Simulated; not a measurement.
# ZnGeLi2, PBE: a self-consistent calculation at fixed positions

Program: an electronic-structure code (development build), plane waves with its own PAW datasets. The cell is strained, with displaced atoms. It was generated, and needn't be a real material.

## Input

Lengths are in Å, energies in eV and positions fractional. Keys for the starting density, mixing and convergence are left out.

```yaml
crystal:
  lattice:
    - [-0.086205, 3.126057, 3.171617]
    - [3.011729, 0.011944, 3.073468]
    - [3.090251, 3.10643, -0.066578]
  atoms:
    - { symbol: Zn, position: [0.746223, 0.652299, 0.860545] }
    - { symbol: Ge, position: [0.454049, 0.569586, 0.505477] }
    - { symbol: Li, position: [0.969496, 0.06562, 0.931249] }
    - { symbol: Li, position: [0.267755, 0.205059, 0.282273] }
kpoints:
  mp_grid: { grid: [5, 5, 5], shift: [0.5, 0.5, 0.5] }
magnetization:
  spin_polarized: false
scf:
  occupations: { method: fermi_dirac }
  lower_state_search: "off"
hamiltonian:
  pseudopotentials: { kind: paw }
  xc: pbe
basis:
  ecutwfc: 420
```

## Result

- Free energy: -8023.6583 eV per cell, -2005.9146 eV per atom (its zero depends on the PAW datasets)
- Energy extrapolated to zero smearing: -8023.6490 eV per cell
- Valence electrons: 32
- k-points at the start of the run: 63
- Spin: not polarised

Electrons near each atom are the smooth valence density's integral over a sphere (radii in Å: Zn 1.40, Ge 1.40, Li 1.40). The spheres may overlap, only waves up to 11 Å⁻¹ are summed, and the values aren't ionic charges.

| Atom | Electrons |
|---|---|
| Zn 1 | 11.33 |
| Ge 2 | 12.99 |
| Li 3 | 2.94 |
| Li 4 | 2.93 |

Long-wave Fourier components of the smooth valence density, as the integral over the cell of the density times exp(-iG·r), in electrons:

| h k l | d, Å | Re | Im |
|---|---|---|---|
| 1 0 0 | 3.680 | -8.80 | 4.58 |
| 0 0 1 | 3.649 | -3.39 | 6.37 |
| 1 1 1 | 3.547 | -8.92 | -4.75 |
| 0 1 0 | 3.530 | -12.4 | 9.16 |
| 1 1 0 | 3.152 | 2.89 | -7.41 |
| 1 0 1 | 3.110 | 2.58 | 9.58 |
| 0 1 1 | 3.091 | 0.23 | -3.95 |
| 1 0 -1 | 2.268 | 16.0 | 6.90 |
| 2 1 1 | 2.225 | 17.7 | 0.99 |
| 0 1 -1 | 2.203 | 11.2 | 3.11 |
| 1 -1 0 | 2.195 | 14.1 | 1.61 |
| 1 1 2 | 2.190 | 15.3 | -5.74 |
| 1 2 1 | 2.151 | 14.8 | -0.80 |
| 2 1 0 | 1.929 | -1.81 | -4.34 |

This state isn't known to be the ground state.
